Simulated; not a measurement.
# LuH2, PBE: a self-consistent calculation at fixed positions

Program: an electronic-structure code (development build), plane waves with its own PAW datasets. The cell is a known structure type with other elements put in, at an estimated volume. It was generated, and needn't be a real material.

## Input

Lengths are in Å, energies in eV and positions fractional. Keys for the starting density, mixing and convergence are left out.

```yaml
crystal:
  lattice:
    - [0.0, 2.501062, 2.501062]
    - [2.501062, 0.0, 2.501062]
    - [2.501062, 2.501062, 0.0]
  atoms:
    - { symbol: Lu, position: [0.0, 0.0, 0.0] }
    - { symbol: H, position: [0.25, 0.25, 0.25] }
    - { symbol: H, position: [0.75, 0.75, 0.75] }
kpoints:
  mp_grid: { grid: [6, 6, 6], shift: [0.0, 0.0, 0.0] }
magnetization:
  spin_polarized: false
scf:
  occupations: { method: gaussian, width: 0.0442 }
  lower_state_search: "off"
hamiltonian:
  pseudopotentials: { kind: paw }
  xc: pbe
basis:
  ecutwfc: 420
```

## Result

- Free energy: -14766.1394 eV per cell, -4922.0465 eV per atom (its zero depends on the PAW datasets)
- Energy extrapolated to zero smearing: -14766.1387 eV per cell
- Valence electrons: 27
- k-points at the start of the run: 16
- Spin: not polarised

Electrons near each atom are the smooth valence density's integral over a sphere (radii in Å: Lu 1.40, H 0.66). The spheres may overlap, only waves up to 11 Å⁻¹ are summed, and the values aren't ionic charges.

| Atom | Electrons |
|---|---|
| Lu 1 | 22.98 |
| H 2 | 0.71 |
| H 3 | 0.71 |

Long-wave Fourier components of the smooth valence density, as its integral over the cell times exp(-iG·r), in electrons:

| h k l | d, Å | Re | Im |
|---|---|---|---|
| 0 0 1 | 2.888 | 16.8 | 0.00 |
| 0 1 0 | 2.888 | 16.8 | 0.00 |
| 1 0 0 | 2.888 | 16.8 | 0.00 |
| 1 1 1 | 2.888 | 16.8 | 0.00 |
| 0 1 1 | 2.501 | 14.0 | 0.00 |
| 1 0 1 | 2.501 | 14.0 | 0.00 |
| 1 1 0 | 2.501 | 14.0 | 0.00 |
| 0 1 -1 | 1.768 | 11.7 | 0.00 |
| 1 0 -1 | 1.768 | 11.7 | 0.00 |
| 1 1 2 | 1.768 | 11.7 | 0.00 |
| 1 2 1 | 1.768 | 11.7 | 0.00 |
| 1 -1 0 | 1.768 | 11.7 | 0.00 |
| 2 1 1 | 1.768 | 11.7 | 0.00 |
| 0 1 2 | 1.508 | 8.64 | 0.00 |

This state isn't known to be the ground state.
